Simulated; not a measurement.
# CaB2Ge2, PBEsol: a self-consistent calculation at fixed positions

Program: an electronic-structure code (development build), plane waves with its own PAW datasets. The cell is a known structure type with other elements put in, at an estimated volume. It was generated, and needn't be a real material.

## Input

Lengths are in Å, energies in eV and positions fractional. Keys for the starting density, mixing and convergence are left out.

```yaml
crystal:
  lattice:
    - [0.0, 3.911305, 0.0]
    - [3.911305, 0.0, 0.0]
    - [1.955652, 1.955652, -5.158675]
  atoms:
    - { symbol: Ca, position: [0.0, 0.0, 0.0] }
    - { symbol: B, position: [0.75, 0.25, 0.5] }
    - { symbol: B, position: [0.25, 0.75, 0.5] }
    - { symbol: Ge, position: [0.33842, 0.33842, 0.32316] }
    - { symbol: Ge, position: [0.66158, 0.66158, 0.67684] }
kpoints:
  mp_grid: { grid: [5, 5, 4], shift: [0.0, 0.0, 0.5] }
magnetization:
  spin_polarized: false
scf:
  occupations: { method: gaussian, width: 0.0174 }
  lower_state_search: "off"
hamiltonian:
  pseudopotentials: { kind: paw }
  xc: pbesol
basis:
  ecutwfc: 420
```

## Result

- Free energy: -10604.1158 eV per cell, -2120.8232 eV per atom (its zero depends on the PAW datasets)
- Energy extrapolated to zero smearing: -10604.1156 eV per cell
- Valence electrons: 44
- k-points at the start of the run: 30
- Spin: not polarised

Electrons near each atom are the smooth valence density's integral over a sphere (radii in Å: Ca 1.40, B 1.15, Ge 1.40). The spheres may overlap, only waves up to 11 Å⁻¹ are summed, and the values aren't ionic charges.

| Atom | Electrons |
|---|---|
| Ca 1 | 8.44 |
| B 2 | 2.75 |
| B 3 | 2.75 |
| Ge 4 | 13.36 |
| Ge 5 | 13.36 |

Long-wave Fourier components of the smooth valence density, as its integral over the cell times exp(-iG·r), in electrons:

| h k l | d, Å | Re | Im |
|---|---|---|---|
| 0 0 1 | 5.159 | -7.52 | 0.00 |
| 0 1 0 | 3.657 | -4.89 | 0.00 |
| 1 0 0 | 3.657 | -4.89 | 0.00 |
| 0 1 1 | 3.657 | -4.89 | 0.00 |
| 1 0 1 | 3.657 | -4.89 | 0.00 |
| 1 -1 0 | 2.766 | 21.2 | 0.00 |
| 1 1 1 | 2.766 | 21.2 | 0.00 |
| 1 0 -1 | 2.583 | 22.4 | 0.00 |
| 0 1 2 | 2.583 | 22.4 | 0.00 |
| 0 1 -1 | 2.583 | 22.4 | 0.00 |
| 1 0 2 | 2.583 | 22.4 | 0.00 |
| 0 0 2 | 2.579 | -3.93 | 0.00 |
| 1 1 0 | 2.438 | -1.10 | 0.00 |
| 1 1 2 | 2.438 | -1.12 | 0.00 |

This state isn't known to be the ground state.
